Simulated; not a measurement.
# Ga2La2Br2, a composed functional: a self-consistent calculation at fixed positions

Program: an electronic-structure code (development build), plane waves with its own PAW datasets. The cell is a known structure type with other elements put in, at an estimated volume. It was generated, and needn't be a real material.

## Input

Lengths are in Å, energies in eV and positions fractional. Keys for the starting density, mixing and convergence are left out.

```yaml
crystal:
  lattice:
    - [4.403817, 0.0, 0.0]
    - [0.0, 4.403817, 0.0]
    - [0.0, 0.0, 7.827126]
  atoms:
    - { symbol: Ga, position: [0.0, 0.0, 0.0] }
    - { symbol: Ga, position: [0.5, 0.5, 0.0] }
    - { symbol: La, position: [0.5, 0.0, 0.1622] }
    - { symbol: La, position: [0.0, 0.5, 0.8378] }
    - { symbol: Br, position: [0.5, 0.0, 0.6349] }
    - { symbol: Br, position: [0.0, 0.5, 0.3651] }
kpoints:
  mp_grid: { grid: [4, 4, 3], shift: [0.0, 0.0, 0.0] }
magnetization:
  spin_polarized: false
scf:
  occupations: { method: fermi_dirac }
  lower_state_search: "off"
hamiltonian:
  pseudopotentials: { kind: paw }
  xc: { exchange: r2scan, correlation: pbe }
basis:
  ecutwfc: 500
```

## Result

- Free energy: -25692.2605 eV per cell, -4282.0434 eV per atom (its zero depends on the PAW datasets)
- Energy extrapolated to zero smearing: -25692.1810 eV per cell
- Valence electrons: 62
- k-points at the start of the run: 12
- Spin: not polarised

Electrons near each atom are the smooth valence density's integral over a sphere (radii in Å: Ga 1.40, La 1.40, Br 1.40). The spheres may overlap, only waves up to 11 Å⁻¹ are summed, and the values aren't ionic charges.

| Atom | Electrons |
|---|---|
| Ga 1 | 12.70 |
| Ga 2 | 12.70 |
| La 3 | 8.60 |
| La 4 | 8.60 |
| Br 5 | 6.07 |
| Br 6 | 6.07 |

Long-wave Fourier components of the smooth valence density, as its integral over the cell times exp(-iG·r), in electrons:

| h k l | d, Å | Re | Im |
|---|---|---|---|
| 0 0 1 | 7.827 | 25.9 | 0.00 |
| 0 0 2 | 3.914 | 14.8 | 0.00 |
| 0 1 1 | 3.838 | 0.00 | -3.37 |
| 0 1 -1 | 3.838 | 0.00 | 3.37 |
| 1 0 1 | 3.838 | 0.00 | 3.37 |
| 1 0 -1 | 3.838 | 0.00 | -3.37 |
| 1 1 0 | 3.114 | 3.92 | 0.00 |
| 1 -1 0 | 3.114 | 3.92 | 0.00 |
| 0 1 2 | 2.925 | 0.00 | -12.3 |
| 0 1 -2 | 2.925 | 0.00 | 12.3 |
| 1 0 2 | 2.925 | 0.00 | 12.3 |
| 1 0 -2 | 2.925 | 0.00 | -12.3 |
| 1 1 1 | 2.893 | 17.4 | 0.00 |
| 1 1 -1 | 2.893 | 17.4 | 0.00 |

This state isn't known to be the ground state.
